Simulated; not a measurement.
# Ga2Co4Hf2, r2SCAN +U with spin-orbit coupling: a self-consistent calculation at fixed positions

Program: an electronic-structure code (development build), plane waves with its own PAW datasets. The cell is a known structure type with other elements put in, at an estimated volume. It was generated, and needn't be a real material.

## Input

Lengths are in Å, energies in eV and positions fractional. Keys for the starting density, mixing and convergence are left out.

```yaml
crystal:
  lattice:
    - [3.001105, 6.00221, 3.001105]
    - [3.001105, 0.0, 3.001105]
    - [-3.001105, 0.0, 3.001105]
  atoms:
    - { symbol: Ga, position: [0.0, 0.0, 0.0] }
    - { symbol: Ga, position: [0.5, 0.0, 0.5] }
    - { symbol: Co, position: [0.25, 0.25, 0.0], spin: 3, spin_axis: [-0.70711, 0.0, 0.70711] }
    - { symbol: Co, position: [0.75, 0.25, 0.5], spin: -3, spin_axis: [-0.70711, 0.0, 0.70711] }
    - { symbol: Co, position: [0.25, 0.75, 0.5], spin: 3, spin_axis: [-0.70711, 0.0, 0.70711] }
    - { symbol: Co, position: [0.75, 0.75, 0.0], spin: -3, spin_axis: [-0.70711, 0.0, 0.70711] }
    - { symbol: Hf, position: [0.0, 0.5, 0.5] }
    - { symbol: Hf, position: [0.5, 0.5, 0.0] }
kpoints:
  mp_grid: { grid: [3, 5, 4], shift: [0.0, 0.0, 0.0] }
magnetization:
  noncollinear: true
  spin_orbit: true
scf:
  occupations: { method: fermi_dirac, width: 0.0876 }
hamiltonian:
  pseudopotentials: { kind: paw_fr }
  xc: r2scan
  hubbard:
    projectors: all-electron-ortho-atomic
    sites: [{ species: Co, l: d, u_eff: 1.81 }]
basis:
  ecutwfc: 500
```

## Result

- Free energy: -59510.7927 eV per cell, -7438.8491 eV per atom (its zero depends on the PAW datasets)
- Energy extrapolated to zero smearing: -59510.7610 eV per cell
- Valence electrons: 146
- k-points at the start of the run: 24
- Spin: spinor wavefunctions
- Total spin moment of the cell: about (0.0, 0.0, 0.0) μB

Electrons near each atom are the smooth valence density's integral over a sphere (radii in Å: Ga 1.40, Co 1.39, Hf 1.40). The spheres may overlap, only waves up to 11 Å⁻¹ are summed, and the values aren't ionic charges. The spin moments are the program's own, under a smooth weight round each atom that overlaps its neighbours', so an atom can show some of a neighbour's spin and they needn't add up to the total.

| Atom | Electrons | Spin moment (x, y, z), μB |
|---|---|---|
| Ga 1 | 12.53 | 0.00, 0.00, 0.00 |
| Ga 2 | 12.53 | 0.00, 0.00, 0.00 |
| Co 3 | 16.99 | -1.00, 0.00, 1.00 |
| Co 4 | 16.99 | 1.00, 0.00, -1.00 |
| Co 5 | 16.99 | -1.00, 0.00, 1.00 |
| Co 6 | 16.99 | 1.00, 0.00, -1.00 |
| Hf 7 | 24.37 | 0.00, 0.00, 0.00 |
| Hf 8 | 24.37 | 0.00, 0.00, 0.00 |

Eigenvalues of the Hubbard occupation matrices (spin and orbital together):

- Co 3 3d: 0.22 0.30 0.86 0.88 0.88 0.92 0.93 0.93 0.94 0.96
- Co 4 3d: 0.22 0.30 0.86 0.88 0.88 0.92 0.93 0.93 0.94 0.96
- Co 5 3d: 0.22 0.30 0.86 0.88 0.88 0.92 0.93 0.93 0.94 0.96
- Co 6 3d: 0.22 0.30 0.86 0.88 0.88 0.92 0.93 0.93 0.94 0.96

Long-wave Fourier components of the smooth valence density, as its integral over the cell times exp(-iG·r), in electrons:

| h k l | d, Å | Re | Im |
|---|---|---|---|
| 0 1 0 | 3.465 | -18.4 | 0.00 |
| 1 0 1 | 3.465 | -18.4 | 0.00 |
| 1 0 -1 | 3.465 | -18.4 | 0.00 |
| 2 1 0 | 3.465 | -18.4 | 0.00 |
| 1 1 1 | 3.001 | 2.54 | 0.00 |
| 1 1 -1 | 3.001 | 2.54 | 0.00 |
| 2 0 0 | 3.001 | 2.48 | 0.00 |
| 3 1 1 | 2.122 | 80.6 | 0.00 |
| 3 1 -1 | 2.122 | 80.6 | 0.00 |
| 0 0 2 | 2.122 | 80.5 | 0.00 |
| 1 -1 1 | 2.122 | 80.6 | 0.00 |
| 1 -1 -1 | 2.122 | 80.6 | 0.00 |
| 2 2 0 | 2.122 | 80.5 | 0.00 |
| 0 1 2 | 1.810 | -8.59 | 0.00 |

This state isn't known to be the ground state.
